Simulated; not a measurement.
# SbPd3, PBE: a self-consistent calculation at fixed positions

Program: an electronic-structure code (development build), plane waves with its own PAW datasets. The cell is a slab in vacuum. It was generated, and needn't be a real material.

## Input

Lengths are in Å, energies in eV and positions fractional. Keys for the starting density, mixing and convergence are left out.

```yaml
crystal:
  lattice:
    - [4.016098, 0.0, 0.0]
    - [0.076395, -5.608854, 0.0]
    - [0.0, 0.0, 14.640219]
  atoms:
    - { symbol: Sb, position: [0.974951, 0.643298, 0.126614] }
    - { symbol: Pd, position: [0.497136, 0.863171, 0.04954] }
    - { symbol: Pd, position: [0.068404, 0.113793, 0.152613] }
    - { symbol: Pd, position: [0.510602, 0.387093, 0.049417] }
kpoints:
  mp_grid: { grid: [5, 3, 1], shift: [0.5, 0.5, 0.0] }
magnetization:
  spin_polarized: false
scf:
  occupations: { method: fermi_dirac }
  lower_state_search: "off"
hamiltonian:
  pseudopotentials: { kind: paw }
  xc: pbe
basis:
  ecutwfc: 420
```

## Result

- Free energy: -27401.2198 eV per cell, -6850.3050 eV per atom (its zero depends on the PAW datasets)
- Energy extrapolated to zero smearing: -27401.1488 eV per cell
- Valence electrons: 69
- k-points at the start of the run: 8
- Spin: not polarised

Electrons near each atom are the smooth valence density's integral over a sphere (radii in Å: Sb 1.40, Pd 1.40). The spheres may overlap, only waves up to 11 Å⁻¹ are summed, and the values aren't ionic charges.

| Atom | Electrons |
|---|---|
| Sb 1 | 13.13 |
| Pd 2 | 17.25 |
| Pd 3 | 17.08 |
| Pd 4 | 17.16 |

Long-wave Fourier components of the smooth valence density, as its integral over the cell times exp(-iG·r), in electrons:

| h k l | d, Å | Re | Im |
|---|---|---|---|
| 0 0 1 | 14.640 | 53.9 | -35.6 |
| 0 0 2 | 7.320 | 21.1 | -48.4 |
| 0 1 0 | 5.609 | 2.43 | 1.19 |
| 0 1 1 | 5.238 | -1.12 | -1.19 |
| 0 1 -1 | 5.238 | 0.75 | 6.10 |
| 0 0 3 | 4.880 | -5.31 | -36.5 |
| 0 1 2 | 4.452 | -4.08 | 1.88 |
| 0 1 -2 | 4.452 | -5.71 | 6.76 |
| 1 0 0 | 4.016 | -4.54 | -3.44 |
| 1 0 1 | 3.873 | -14.9 | -10.7 |
| 1 0 -1 | 3.873 | -8.30 | 7.73 |
| 0 1 3 | 3.682 | -1.70 | 6.25 |
| 0 1 -3 | 3.682 | -10.3 | 0.65 |
| 0 0 4 | 3.660 | -12.1 | -16.4 |

This state isn't known to be the ground state.
